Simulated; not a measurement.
# Si2Fe2Ho, a composed functional: a self-consistent calculation at fixed positions

Program: an electronic-structure code (development build), plane waves with its own PAW datasets. The cell is a known structure type with other elements put in, then strained and with its atoms displaced. It was generated, and needn't be a real material.

## Input

Lengths are in Å, energies in eV and positions fractional. Keys for the starting density, mixing and convergence are left out.

```yaml
crystal:
  lattice:
    - [-0.092981, 3.99623, 0.06693]
    - [3.783358, -0.092981, 0.026025]
    - [1.810416, 1.862197, -4.977739]
  atoms:
    - { symbol: Si, position: [0.319382, 0.376405, 0.264852] }
    - { symbol: Si, position: [0.657965, 0.614334, 0.769067] }
    - { symbol: Fe, position: [0.744161, 0.229202, 0.48496] }
    - { symbol: Fe, position: [0.227902, 0.747208, 0.487287] }
    - { symbol: Ho, position: [0.021171, 0.998643, 0.988631] }
kpoints:
  mp_grid: { grid: [5, 5, 4], shift: [0.0, 0.0, 0.5] }
magnetization:
  spin_polarized: false
scf:
  occupations: { method: fermi_dirac }
  lower_state_search: "off"
hamiltonian:
  pseudopotentials: { kind: paw }
  xc: { exchange: rpw86, correlation: none }
basis:
  ecutwfc: 420
```

## Result

- Free energy: -21488.5007 eV per cell, -4297.7001 eV per atom (its zero depends on the PAW datasets)
- Energy extrapolated to zero smearing: -21488.1891 eV per cell
- Valence electrons: 61
- k-points at the start of the run: 50
- Spin: not polarised

Electrons near each atom are the smooth valence density's integral over a sphere (radii in Å: Si 1.40, Fe 1.40, Ho 1.40). The spheres may overlap, only waves up to 11 Å⁻¹ are summed, and the values aren't ionic charges.

| Atom | Electrons |
|---|---|
| Si 1 | 4.14 |
| Si 2 | 3.78 |
| Fe 3 | 16.08 |
| Fe 4 | 16.17 |
| Ho 5 | 19.03 |

Long-wave Fourier components of the smooth valence density, as its integral over the cell times exp(-iG·r), in electrons:

| h k l | d, Å | Re | Im |
|---|---|---|---|
| 0 0 1 | 5.022 | -10.6 | -1.23 |
| 1 0 0 | 3.754 | 14.9 | -2.09 |
| 1 0 1 | 3.665 | 11.0 | -1.03 |
| 0 1 0 | 3.555 | 14.0 | 0.17 |
| 0 1 1 | 3.520 | 11.1 | 1.12 |
| 1 -1 0 | 2.813 | -7.39 | -2.04 |
| 1 1 1 | 2.681 | -6.79 | -5.99 |
| 1 0 -1 | 2.610 | 12.0 | -2.25 |
| 0 1 -1 | 2.525 | 11.7 | -0.63 |
| 1 0 2 | 2.522 | 13.2 | 0.23 |
| 0 0 2 | 2.511 | 30.5 | 5.53 |
| 0 1 2 | 2.488 | 13.8 | 1.95 |
| 1 -1 -1 | 2.468 | 31.0 | -3.99 |
| 1 -1 1 | 2.440 | 31.6 | 1.16 |

This state isn't known to be the ground state.
